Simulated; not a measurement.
# PdLi2O2, r2SCAN: a self-consistent calculation at fixed positions

Program: an electronic-structure code (development build), plane waves with its own PAW datasets. The cell is a slab in vacuum. It was generated, and needn't be a real material.

## Input

Lengths are in Å, energies in eV and positions fractional. Keys for the starting density, mixing and convergence are left out.

```yaml
crystal:
  lattice:
    - [3.735412, 0.0, 0.0]
    - [1.864965, 4.902134, 0.0]
    - [0.0, 0.0, 13.556122]
  atoms:
    - { symbol: Pd, position: [0.958478, 0.086803, 0.106192] }
    - { symbol: Li, position: [0.186989, 0.616617, 0.157988] }
    - { symbol: Li, position: [0.704098, 0.580338, 0.049769] }
    - { symbol: O, position: [0.124688, 0.740793, 0.028261] }
    - { symbol: O, position: [0.772189, 0.446448, 0.175843] }
kpoints:
  mp_grid: { grid: [5, 4, 1], shift: [0.0, 0.5, 0.0] }
magnetization:
  spin_polarized: false
scf:
  occupations: { method: fermi_dirac }
  lower_state_search: "off"
hamiltonian:
  pseudopotentials: { kind: paw }
  xc: r2scan
basis:
  ecutwfc: 500
```

## Result

- Free energy: -8531.4144 eV per cell, -1706.2829 eV per atom (its zero depends on the PAW datasets)
- Energy extrapolated to zero smearing: -8531.3016 eV per cell
- Valence electrons: 36
- k-points at the start of the run: 10
- Spin: not polarised

Electrons near each atom are the smooth valence density's integral over a sphere (radii in Å: Pd 1.40, Li 1.40, O 0.95). The spheres may overlap, only waves up to 11 Å⁻¹ are summed, and the values aren't ionic charges.

| Atom | Electrons |
|---|---|
| Pd 1 | 17.21 |
| Li 2 | 3.43 |
| Li 3 | 3.46 |
| O 4 | 5.57 |
| O 5 | 5.58 |

Long-wave Fourier components of the smooth valence density, as its integral over the cell times exp(-iG·r), in electrons:

| h k l | d, Å | Re | Im |
|---|---|---|---|
| 0 0 1 | 13.556 | 26.6 | -20.5 |
| 0 0 2 | 6.778 | 6.83 | -26.3 |
| 0 1 0 | 4.902 | 3.54 | -1.41 |
| 0 1 1 | 4.610 | 0.65 | -0.55 |
| 0 1 -1 | 4.610 | 8.26 | 1.54 |
| 0 0 3 | 4.519 | -7.66 | -17.3 |
| 0 1 2 | 3.972 | -0.03 | -0.25 |
| 0 1 -2 | 3.972 | 9.14 | 9.35 |
| 1 0 0 | 3.491 | 16.7 | 4.77 |
| 1 1 0 | 3.490 | 16.7 | -4.79 |
| 0 0 4 | 3.389 | -9.78 | -4.73 |
| 1 0 1 | 3.381 | 17.9 | -7.06 |
| 1 0 -1 | 3.381 | 8.28 | 11.2 |
| 1 1 1 | 3.380 | 8.12 | -11.3 |

This state isn't known to be the ground state.
